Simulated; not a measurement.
# Bi2K6, PBE: a self-consistent calculation at fixed positions

Program: an electronic-structure code (development build), plane waves with its own PAW datasets. The cell is strained, with displaced atoms. It was generated, and needn't be a real material.

## Input

Lengths are in Å, energies in eV and positions fractional. Keys for the starting density, mixing and convergence are left out.

```yaml
crystal:
  lattice:
    - [3.010206, 5.226901, -0.036101]
    - [-3.064752, 5.258393, 0.007203]
    - [-0.076634, -0.029525, 10.841535]
  atoms:
    - { symbol: Bi, position: [0.315072, 0.333162, 0.239136] }
    - { symbol: Bi, position: [0.667978, 0.639367, 0.756665] }
    - { symbol: K, position: [0.991377, 0.029662, 0.246359] }
    - { symbol: K, position: [0.011837, 0.983956, 0.722625] }
    - { symbol: K, position: [0.323636, 0.291849, 0.578242] }
    - { symbol: K, position: [0.618026, 0.653373, 0.079514] }
    - { symbol: K, position: [0.322422, 0.356027, 0.929886] }
    - { symbol: K, position: [0.684897, 0.665782, 0.427118] }
kpoints:
  mp_grid: { grid: [4, 4, 2], shift: [0.5, 0.5, 0.5] }
magnetization:
  spin_polarized: false
scf:
  occupations: { method: fermi_dirac }
  lower_state_search: "off"
hamiltonian:
  pseudopotentials: { kind: paw }
  xc: pbe
basis:
  ecutwfc: 420
```

## Result

- Free energy: -34022.5658 eV per cell, -4252.8207 eV per atom (its zero depends on the PAW datasets)
- Energy extrapolated to zero smearing: -34022.5611 eV per cell
- Valence electrons: 84
- k-points at the start of the run: 16
- Spin: not polarised

Electrons near each atom are the smooth valence density's integral over a sphere (radii in Å: Bi 1.40, K 1.40). The spheres may overlap, only waves up to 11 Å⁻¹ are summed, and the values aren't ionic charges.

| Atom | Electrons |
|---|---|
| Bi 1 | 12.91 |
| Bi 2 | 12.90 |
| K 3 | 7.86 |
| K 4 | 7.85 |
| K 5 | 7.83 |
| K 6 | 7.84 |
| K 7 | 7.84 |
| K 8 | 7.83 |

Long-wave Fourier components of the smooth valence density, as the integral over the cell of the density times exp(-iG·r), in electrons:

| h k l | d, Å | Re | Im |
|---|---|---|---|
| 0 0 1 | 10.841 | 0.38 | -0.29 |
| 0 0 2 | 5.420 | -21.9 | -4.17 |
| 0 1 0 | 5.280 | -13.8 | -2.29 |
| 1 1 0 | 5.242 | -11.1 | -4.01 |
| 1 0 0 | 5.232 | -11.1 | -2.13 |
| 0 1 1 | 4.765 | -14.5 | -0.80 |
| 1 0 -1 | 4.740 | 5.86 | -1.59 |
| 1 1 -1 | 4.730 | -5.69 | -0.63 |
| 0 1 -1 | 4.729 | 5.93 | 1.02 |
| 1 1 1 | 4.709 | 11.5 | 2.03 |
| 1 0 1 | 4.685 | -12.8 | -2.23 |
| 0 1 2 | 3.800 | -10.1 | -2.17 |
| 1 0 -2 | 3.793 | -6.68 | -0.21 |
| 1 1 -2 | 3.779 | -8.96 | 3.66 |

This state isn't known to be the ground state.
